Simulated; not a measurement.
# Si2S2Zr2Bi2F2O2, a composed functional: a self-consistent calculation at fixed positions

Program: an electronic-structure code (development build), plane waves with its own PAW datasets. The cell is a stack of two films. It was generated, and needn't be a real material.

## Input

Lengths are in Å, energies in eV and positions fractional. Keys for the starting density, mixing and convergence are left out.

```yaml
crystal:
  lattice:
    - [3.72035, 0.028769, -0.052656]
    - [0.028769, 3.608153, -0.00664]
    - [-0.211152, -0.026626, 14.564368]
  atoms:
    - { symbol: Si, position: [0.877969, 0.908047, 0.441818] }
    - { symbol: Si, position: [0.291589, 0.394483, 0.4514] }
    - { symbol: S, position: [0.825708, 0.294708, 0.221847] }
    - { symbol: S, position: [0.337106, 0.827318, 0.110598] }
    - { symbol: Zr, position: [0.834245, 0.277521, 0.058337] }
    - { symbol: Zr, position: [0.364736, 0.805123, 0.318175] }
    - { symbol: Bi, position: [0.609113, 0.708208, 0.870123] }
    - { symbol: Bi, position: [0.061328, 0.197342, 0.667596] }
    - { symbol: F, position: [0.491397, 0.720748, 0.597422] }
    - { symbol: F, position: [0.976785, 0.262032, 0.939726] }
    - { symbol: O, position: [0.415352, 0.174153, 0.784529] }
    - { symbol: O, position: [0.051453, 0.736741, 0.769476] }
kpoints:
  mp_grid: { grid: [5, 5, 2], shift: [0.5, 0.5, 0.0] }
magnetization:
  spin_polarized: false
scf:
  occupations: { method: methfessel_paxton, width: 0.0127 }
  lower_state_search: "off"
hamiltonian:
  pseudopotentials: { kind: paw }
  xc: { exchange: rpw86, correlation: lyp }
basis:
  ecutwfc: 420
```

## Result

- Free energy: -39286.6114 eV per cell, -3273.8843 eV per atom (its zero depends on the PAW datasets)
- Energy extrapolated to zero smearing: -39286.6114 eV per cell
- Valence electrons: 100
- k-points at the start of the run: 26
- Spin: not polarised

Electrons near each atom are the smooth valence density's integral over a sphere (radii in Å: Si 1.40, S 1.32, Zr 1.40, Bi 1.40, F 0.96, O 0.95). The spheres may overlap, only waves up to 11 Å⁻¹ are summed, and the values aren't ionic charges.

| Atom | Electrons |
|---|---|
| Si 1 | 3.59 |
| Si 2 | 3.56 |
| S 3 | 5.52 |
| S 4 | 5.51 |
| Zr 5 | 10.56 |
| Zr 6 | 10.10 |
| Bi 7 | 12.77 |
| Bi 8 | 12.65 |
| F 9 | 6.65 |
| F 10 | 6.88 |
| O 11 | 5.71 |
| O 12 | 5.68 |

Long-wave Fourier components of the smooth valence density, as its integral over the cell times exp(-iG·r), in electrons:

| h k l | d, Å | Re | Im |
|---|---|---|---|
| 0 0 1 | 14.560 | 9.75 | 14.7 |
| 0 0 2 | 7.280 | -9.13 | 1.85 |
| 0 0 3 | 4.853 | 7.03 | -0.24 |
| 1 0 0 | 3.719 | 1.28 | -0.69 |
| 0 0 4 | 3.640 | -10.7 | -7.03 |
| 1 0 -1 | 3.628 | 3.12 | 9.11 |
| 0 1 0 | 3.608 | 2.89 | 0.06 |
| 1 0 1 | 3.579 | 5.21 | 16.3 |
| 0 1 -1 | 3.505 | -4.77 | -7.35 |
| 0 1 1 | 3.499 | -1.76 | -7.54 |
| 1 0 -2 | 3.351 | 3.54 | 18.3 |
| 1 0 2 | 3.274 | 0.42 | 0.54 |
| 0 1 -2 | 3.237 | 7.86 | -3.18 |
| 0 1 2 | 3.228 | -17.1 | -6.40 |

This state isn't known to be the ground state.
